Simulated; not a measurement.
# O2Pa2Br6, PBE: a self-consistent calculation at fixed positions

Program: an electronic-structure code (development build), plane waves with its own PAW datasets. The cell is strained, with displaced atoms. It was generated, and needn't be a real material.

## Input

Lengths are in Å, energies in eV and positions fractional. Keys for the starting density, mixing and convergence are left out.

```yaml
crystal:
  lattice:
    - [0.082528, 3.913436, -0.048096]
    - [8.593762, -1.776451, -0.094936]
    - [3.947158, 0.186105, -8.846101]
  atoms:
    - { symbol: O, position: [0.752977, 0.467001, 0.574292] }
    - { symbol: O, position: [0.258218, 0.532142, 0.42107] }
    - { symbol: Pa, position: [0.21727, 0.393247, 0.68646] }
    - { symbol: Pa, position: [0.781628, 0.609263, 0.318651] }
    - { symbol: Br, position: [0.335157, 0.662732, 0.751169] }
    - { symbol: Br, position: [0.662841, 0.34452, 0.24683] }
    - { symbol: Br, position: [0.636001, 0.232319, 0.925118] }
    - { symbol: Br, position: [0.37382, 0.768212, 0.068495] }
    - { symbol: Br, position: [0.062651, 0.102678, 0.64594] }
    - { symbol: Br, position: [0.954441, 0.903573, 0.349097] }
kpoints:
  mp_grid: { grid: [5, 3, 2], shift: [0.5, 0.5, 0.0] }
magnetization:
  spin_polarized: false
scf:
  occupations: { method: fermi_dirac }
  lower_state_search: "off"
hamiltonian:
  pseudopotentials: { kind: paw }
  xc: pbe
basis:
  ecutwfc: 420
```

## Result

- Free energy: -45145.0972 eV per cell, -4514.5097 eV per atom (its zero depends on the PAW datasets)
- Energy extrapolated to zero smearing: -45145.0969 eV per cell
- Valence electrons: 80
- k-points at the start of the run: 16
- Spin: not polarised

Electrons near each atom are the smooth valence density's integral over a sphere (radii in Å: O 0.95, Pa 1.40, Br 1.40). The spheres may overlap, only waves up to 11 Å⁻¹ are summed, and the values aren't ionic charges.

| Atom | Electrons |
|---|---|
| O 1 | 5.78 |
| O 2 | 5.79 |
| Pa 3 | 9.77 |
| Pa 4 | 9.83 |
| Br 5 | 6.09 |
| Br 6 | 6.10 |
| Br 7 | 6.09 |
| Br 8 | 6.07 |
| Br 9 | 6.07 |
| Br 10 | 6.08 |

Long-wave Fourier components of the smooth valence density, as its integral over the cell times exp(-iG·r), in electrons:

| h k l | d, Å | Re | Im |
|---|---|---|---|
| 0 0 1 | 8.789 | -15.4 | 0.07 |
| 0 1 0 | 7.835 | -23.4 | 0.07 |
| 0 1 1 | 7.657 | 26.0 | 0.07 |
| 0 1 -1 | 4.914 | -0.62 | 0.06 |
| 0 1 2 | 4.783 | -1.19 | -0.08 |
| 0 0 2 | 4.394 | -10.6 | 0.53 |
| 0 2 1 | 4.313 | -18.3 | -0.30 |
| 0 2 0 | 3.917 | 3.33 | 0.11 |
| 0 2 2 | 3.828 | 8.04 | -0.22 |
| 1 0 0 | 3.819 | 0.42 | -0.23 |
| 1 -1 0 | 3.769 | 1.79 | -0.04 |
| 1 0 1 | 3.675 | 2.89 | 0.21 |
| 1 -1 -1 | 3.566 | 1.50 | 1.01 |
| 1 -1 1 | 3.370 | -20.2 | -0.18 |

This state isn't known to be the ground state.
